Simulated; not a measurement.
# C4B4Tb2, PBE: a self-consistent calculation at fixed positions

Program: an electronic-structure code (development build), plane waves with its own PAW datasets. The cell matches entry 1526163 of the Crystallography Open Database, at 1.045 times its volume per atom.

## Input

Lengths are in Å, energies in eV and positions fractional. Keys for the starting density, mixing and convergence are left out.

```yaml
crystal:
  lattice:
    - [5.434709, 0.0, 0.0]
    - [0.0, 5.434709, 0.0]
    - [0.0, 0.0, 3.642219]
  atoms:
    - { symbol: C, position: [0.1626, 0.6626, 0.5] }
    - { symbol: C, position: [0.3374, 0.1626, 0.5] }
    - { symbol: C, position: [0.8374, 0.3374, 0.5] }
    - { symbol: C, position: [0.6626, 0.8374, 0.5] }
    - { symbol: B, position: [0.3622, 0.8622, 0.5] }
    - { symbol: B, position: [0.1378, 0.3622, 0.5] }
    - { symbol: B, position: [0.6378, 0.1378, 0.5] }
    - { symbol: B, position: [0.8622, 0.6378, 0.5] }
    - { symbol: Tb, position: [0.0, 0.0, 0.0] }
    - { symbol: Tb, position: [0.5, 0.5, 0.0] }
kpoints:
  mp_grid: { grid: [4, 4, 5], shift: [0.0, 0.0, 0.5] }
magnetization:
  spin_polarized: false
scf:
  occupations: { method: fermi_dirac }
  lower_state_search: "off"
hamiltonian:
  pseudopotentials: { kind: paw }
  xc: pbe
basis:
  ecutwfc: 420
```

## Result

- Free energy: -21509.2568 eV per cell, -2150.9257 eV per atom (its zero depends on the PAW datasets)
- Energy extrapolated to zero smearing: -21508.4809 eV per cell
- Valence electrons: 66
- k-points at the start of the run: 18
- Spin: not polarised

Electrons near each atom are the smooth valence density's integral over a sphere (radii in Å: C 1.06, B 1.15, Tb 1.40). The spheres may overlap, only waves up to 11 Å⁻¹ are summed, and the values aren't ionic charges.

| Atom | Electrons |
|---|---|
| C 1 | 4.23 |
| C 2 | 4.23 |
| C 3 | 4.23 |
| C 4 | 4.23 |
| B 5 | 3.67 |
| B 6 | 3.67 |
| B 7 | 3.67 |
| B 8 | 3.67 |
| Tb 9 | 16.94 |
| Tb 10 | 16.94 |

Long-wave Fourier components of the smooth valence density, as its integral over the cell times exp(-iG·r), in electrons:

| h k l | d, Å | Re | Im |
|---|---|---|---|
| 1 1 0 | 3.843 | 21.1 | 0.00 |
| 1 -1 0 | 3.843 | 21.1 | 0.00 |
| 0 0 1 | 3.642 | 8.16 | 0.00 |
| 0 2 0 | 2.717 | 16.6 | 0.00 |
| 2 0 0 | 2.717 | 16.6 | 0.00 |
| 1 1 1 | 2.643 | 25.1 | 0.00 |
| 1 1 -1 | 2.643 | 25.1 | 0.00 |
| 1 -1 1 | 2.643 | 25.1 | 0.00 |
| 1 -1 -1 | 2.643 | 25.1 | 0.00 |
| 1 2 0 | 2.430 | -2.88 | 0.00 |
| 1 -2 0 | 2.430 | 2.88 | 0.00 |
| 2 1 0 | 2.430 | 2.88 | 0.00 |
| 2 -1 0 | 2.430 | -2.88 | 0.00 |
| 0 2 1 | 2.178 | 20.5 | 0.00 |

This state isn't known to be the ground state.
